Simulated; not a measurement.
# HgO2Rb2, r2SCAN: a self-consistent calculation at fixed positions

Program: an electronic-structure code (development build), plane waves with its own PAW datasets. The cell matches entry 1540109 of the Crystallography Open Database, at 0.999 times its volume per atom.

## Input

Lengths are in Å, energies in eV and positions fractional. Keys for the starting density, mixing and convergence are left out.

```yaml
crystal:
  lattice:
    - [-2.06861066, 2.06861066, 7.11644049]
    - [2.06861066, -2.06861066, 7.11644049]
    - [2.06861066, 2.06861066, -7.11644049]
  atoms:
    - { symbol: Hg, position: [0.0, 0.0, 0.0] }
    - { symbol: O, position: [0.1387, 0.1387, 0.0] }
    - { symbol: O, position: [0.8613, 0.8613, 0.0] }
    - { symbol: Rb, position: [0.333, 0.333, 0.0] }
    - { symbol: Rb, position: [0.667, 0.667, 0.0] }
kpoints:
  mp_grid: { grid: [5, 5, 6], shift: [0.5, 0.5, 0.5] }
magnetization:
  spin_polarized: false
scf:
  occupations: { method: gaussian, width: 0.0236 }
  lower_state_search: "off"
hamiltonian:
  pseudopotentials: { kind: paw }
  xc: r2scan
basis:
  ecutwfc: 500
```

## Result

- Free energy: -21521.5563 eV per cell, -4304.3113 eV per atom (its zero depends on the PAW datasets)
- Energy extrapolated to zero smearing: -21521.5563 eV per cell
- Valence electrons: 50
- k-points at the start of the run: 45
- Spin: not polarised

Electrons near each atom are the smooth valence density's integral over a sphere (radii in Å: Hg 1.40, O 0.95, Rb 1.40). The spheres may overlap, only waves up to 11 Å⁻¹ are summed, and the values aren't ionic charges.

| Atom | Electrons |
|---|---|
| Hg 1 | 18.88 |
| O 2 | 5.61 |
| O 3 | 5.61 |
| Rb 4 | 7.49 |
| Rb 5 | 7.49 |

Long-wave Fourier components of the smooth valence density, as its integral over the cell times exp(-iG·r), in electrons:

| h k l | d, Å | Re | Im |
|---|---|---|---|
| 1 1 -1 | 7.116 | 8.42 | 0.00 |
| 0 1 0 | 3.973 | 16.3 | 0.00 |
| 0 1 -1 | 3.973 | 16.3 | 0.00 |
| 1 0 0 | 3.973 | 16.3 | 0.00 |
| 1 0 -1 | 3.973 | 16.3 | 0.00 |
| 2 2 -2 | 3.558 | -0.64 | 0.00 |
| 1 2 -2 | 3.118 | 13.6 | 0.00 |
| 1 2 -1 | 3.118 | 13.6 | 0.00 |
| 2 1 -2 | 3.118 | 13.6 | 0.00 |
| 2 1 -1 | 3.118 | 13.6 | 0.00 |
| 0 0 1 | 2.925 | 29.1 | 0.00 |
| 1 -1 0 | 2.925 | 29.1 | 0.00 |
| 0 2 -1 | 2.706 | 6.22 | 0.00 |
| 1 1 0 | 2.706 | 6.22 | 0.00 |

This state isn't known to be the ground state.
